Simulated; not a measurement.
# Pt4Sb8, BLYP: a self-consistent calculation at fixed positions

Program: an electronic-structure code (development build), plane waves with its own PAW datasets. The cell is a slab in vacuum. It was generated, and needn't be a real material.

## Input

Lengths are in Å, energies in eV and positions fractional. Keys for the starting density, mixing and convergence are left out.

```yaml
crystal:
  lattice:
    - [6.367072, 0.0, 0.0]
    - [0.026779, -6.362918, 0.0]
    - [0.0, 0.0, 21.71249868]
  atoms:
    - { symbol: Pt, position: [0.007932, 0.004008, 0.41761214] }
    - { symbol: Pt, position: [0.486298, 0.020415, 0.57983953] }
    - { symbol: Pt, position: [0.030597, 0.502686, 0.5627757] }
    - { symbol: Pt, position: [0.479778, 0.498978, 0.4211053] }
    - { symbol: Sb, position: [0.389174, 0.372096, 0.52894713] }
    - { symbol: Sb, position: [0.887116, 0.610739, 0.45976429] }
    - { symbol: Sb, position: [0.606073, 0.112222, 0.39147959] }
    - { symbol: Sb, position: [0.116836, 0.896855, 0.60603259] }
    - { symbol: Sb, position: [0.598936, 0.605953, 0.60852041] }
    - { symbol: Sb, position: [0.111209, 0.365025, 0.39436937] }
    - { symbol: Sb, position: [0.369524, 0.866666, 0.45372885] }
    - { symbol: Sb, position: [0.854698, 0.091362, 0.53741767] }
kpoints:
  mp_grid: { grid: [3, 3, 1], shift: [0.5, 0.5, 0.0] }
magnetization:
  spin_polarized: false
scf:
  occupations: { method: fermi_dirac }
  lower_state_search: "off"
hamiltonian:
  pseudopotentials: { kind: paw }
  xc: blyp
efield:
  axis: 3
  dipole_correction: true
basis:
  ecutwfc: 420
```

## Result

- Free energy: -102204.3269 eV per cell, -8517.0272 eV per atom (its zero depends on the PAW datasets)
- Energy extrapolated to zero smearing: -102204.2248 eV per cell
- Valence electrons: 192
- k-points at the start of the run: 5
- Spin: not polarised

Electrons near each atom are the smooth valence density's integral over a sphere (radii in Å: Pt 1.40, Sb 1.40). The spheres may overlap, only waves up to 11 Å⁻¹ are summed, and the values aren't ionic charges.

| Atom | Electrons |
|---|---|
| Pt 1 | 17.16 |
| Pt 2 | 17.13 |
| Pt 3 | 17.08 |
| Pt 4 | 17.21 |
| Sb 5 | 13.42 |
| Sb 6 | 13.33 |
| Sb 7 | 13.23 |
| Sb 8 | 13.26 |
| Sb 9 | 13.09 |
| Sb 10 | 13.40 |
| Sb 11 | 13.34 |
| Sb 12 | 13.27 |

Long-wave Fourier components of the smooth valence density, as its integral over the cell times exp(-iG·r), in electrons:

| h k l | d, Å | Re | Im |
|---|---|---|---|
| 0 0 1 | 21.712 | -167 | -3.66 |
| 0 0 2 | 10.856 | 103 | 5.65 |
| 0 0 3 | 7.237 | -25.6 | -5.04 |
| 1 0 0 | 6.367 | -2.33 | -7.80 |
| 0 1 0 | 6.363 | 1.93 | -2.99 |
| 1 0 1 | 6.110 | 0.76 | 4.60 |
| 1 0 -1 | 6.110 | 1.76 | 9.11 |
| 0 1 1 | 6.106 | -12.7 | 3.59 |
| 0 1 -1 | 6.106 | 11.7 | 1.43 |
| 1 0 2 | 5.492 | 2.34 | -1.12 |
| 1 0 -2 | 5.492 | 0.29 | -7.40 |
| 0 1 2 | 5.489 | 12.4 | -3.43 |
| 0 1 -2 | 5.489 | -18.6 | 0.69 |
| 0 0 4 | 5.428 | -36.6 | 1.98 |

This state isn't known to be the ground state.
